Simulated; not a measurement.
# F6AsYCs2, PBE with spin-orbit coupling: a self-consistent calculation at fixed positions

Program: an electronic-structure code (development build), plane waves with its own PAW datasets. The cell is a known structure type with other elements put in, then strained and with its atoms displaced. It was generated, and needn't be a real material.

## Input

Lengths are in Å, energies in eV and positions fractional. Keys for the starting density, mixing and convergence are left out.

```yaml
crystal:
  lattice:
    - [0.090152, 4.822861, 4.666727]
    - [4.671755, 0.089663, 4.667216]
    - [4.634011, 4.785605, 0.127407]
  atoms:
    - { symbol: F, position: [0.770196, 0.212679, 0.252539] }
    - { symbol: F, position: [0.239343, 0.750149, 0.247161] }
    - { symbol: F, position: [0.215151, 0.800434, 0.758069] }
    - { symbol: F, position: [0.776837, 0.183404, 0.806048] }
    - { symbol: F, position: [0.242323, 0.210035, 0.772793] }
    - { symbol: F, position: [0.773959, 0.764496, 0.243787] }
    - { symbol: As, position: [0.516782, 0.480388, 0.480145] }
    - { symbol: "Y", position: [0.9919, 0.954247, 0.020661] }
    - { symbol: Cs, position: [0.260734, 0.219915, 0.246783] }
    - { symbol: Cs, position: [0.779151, 0.715098, 0.787706] }
kpoints:
  mp_grid: { grid: [4, 4, 4], shift: [0.0, 0.5, 0.0] }
magnetization:
  noncollinear: true
  spin_orbit: true
scf:
  occupations: { method: gaussian, width: 0.0876 }
hamiltonian:
  pseudopotentials: { kind: paw_fr }
  xc: pbe
basis:
  ecutwfc: 420
```

## Result

- Free energy: -24914.3808 eV per cell, -2491.4381 eV per atom (its zero depends on the PAW datasets)
- Energy extrapolated to zero smearing: -24914.3659 eV per cell
- Valence electrons: 86
- k-points at the start of the run: 32
- Spin: spinor wavefunctions, with every site's spin moment under 0.01 μB

Electrons near each atom are the smooth valence density's integral over a sphere (radii in Å: F 0.96, As 1.40, Y 1.40, Cs 1.40). The spheres may overlap, only waves up to 11 Å⁻¹ are summed, and the values aren't ionic charges.

| Atom | Electrons |
|---|---|
| F 1 | 6.67 |
| F 2 | 6.68 |
| F 3 | 6.76 |
| F 4 | 6.73 |
| F 5 | 6.66 |
| F 6 | 6.79 |
| As 7 | 13.45 |
| Y 8 | 9.64 |
| Cs 9 | 6.69 |
| Cs 10 | 6.70 |

Long-wave Fourier components of the smooth valence density, as its integral over the cell times exp(-iG·r), in electrons:

| h k l | d, Å | Re | Im |
|---|---|---|---|
| 1 1 1 | 5.494 | -1.64 | -0.22 |
| 0 1 0 | 5.357 | 3.47 | 1.23 |
| 1 0 0 | 5.352 | 1.24 | 1.57 |
| 0 0 1 | 5.296 | 0.79 | -3.17 |
| 1 0 1 | 4.758 | 22.9 | 3.68 |
| 0 1 1 | 4.606 | 22.1 | 4.97 |
| 1 1 0 | 4.601 | 21.6 | 3.55 |
| 2 1 1 | 3.353 | 12.5 | 2.49 |
| 1 1 2 | 3.327 | 11.9 | 4.07 |
| 1 2 1 | 3.301 | 12.3 | 9.19 |
| 1 -1 0 | 3.292 | 13.2 | -5.67 |
| 0 1 -1 | 3.264 | 12.5 | -1.02 |
| 1 0 -1 | 3.211 | 11.4 | -1.02 |
| 2 1 2 | 2.889 | -5.03 | -0.65 |

A later search on this cell and these settings reached a state 48 meV per atom lower, so the state above isn't the ground state.
